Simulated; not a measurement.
# Zr2CaS2, r2SCAN: a self-consistent calculation at fixed positions

Program: an electronic-structure code (development build), plane waves with its own PAW datasets. The cell is a known structure type with other elements put in, at an estimated volume. It was generated, and needn't be a real material.

## Input

Lengths are in Å, energies in eV and positions fractional. Keys for the starting density, mixing and convergence are left out.

```yaml
crystal:
  lattice:
    - [2.02408, 3.505808, 0.0]
    - [-2.02408, 3.505808, 0.0]
    - [0.0, 0.0, 6.702066]
  atoms:
    - { symbol: Zr, position: [0.3333, 0.3334, 0.37649] }
    - { symbol: Zr, position: [0.6667, 0.6666, 0.62351] }
    - { symbol: Ca, position: [0.0, 0.0, 0.0] }
    - { symbol: S, position: [0.3333, 0.3334, 0.7463] }
    - { symbol: S, position: [0.6667, 0.6666, 0.2537] }
kpoints:
  mp_grid: { grid: [5, 5, 3], shift: [0.0, 0.0, 0.0] }
magnetization:
  spin_polarized: false
scf:
  occupations: { method: cold, width: 0.1027 }
  lower_state_search: "off"
hamiltonian:
  pseudopotentials: { kind: paw }
  xc: r2scan
basis:
  ecutwfc: 500
```

## Result

- Free energy: -12029.2677 eV per cell, -2405.8535 eV per atom (its zero depends on the PAW datasets)
- Energy extrapolated to zero smearing: -12029.2682 eV per cell
- Valence electrons: 46
- k-points at the start of the run: 24
- Spin: not polarised

Electrons near each atom are the smooth valence density's integral over a sphere (radii in Å: Zr 1.40, Ca 1.40, S 1.32). The spheres may overlap, only waves up to 11 Å⁻¹ are summed, and the values aren't ionic charges.

| Atom | Electrons |
|---|---|
| Zr 1 | 10.55 |
| Zr 2 | 10.55 |
| Ca 3 | 8.57 |
| S 4 | 5.77 |
| S 5 | 5.77 |

Long-wave Fourier components of the smooth valence density, as its integral over the cell times exp(-iG·r), in electrons:

| h k l | d, Å | Re | Im |
|---|---|---|---|
| 0 0 1 | 6.702 | -6.30 | 0.00 |
| 0 1 0 | 3.506 | -4.08 | 0.00 |
| 1 0 0 | 3.506 | -4.07 | 0.00 |
| 1 1 0 | 3.506 | -4.07 | 0.00 |
| 0 0 2 | 3.351 | 0.29 | 0.00 |
| 0 1 1 | 3.107 | 7.63 | 0.00 |
| 0 1 -1 | 3.107 | 13.0 | 0.00 |
| 1 0 1 | 3.107 | 7.63 | 0.00 |
| 1 0 -1 | 3.107 | 13.0 | 0.00 |
| 1 1 1 | 3.107 | 13.0 | 0.00 |
| 1 1 -1 | 3.107 | 7.63 | 0.00 |
| 0 1 2 | 2.422 | 13.8 | 0.00 |
| 0 1 -2 | 2.422 | -1.43 | 0.00 |
| 1 0 2 | 2.422 | 13.8 | 0.00 |

This state isn't known to be the ground state.
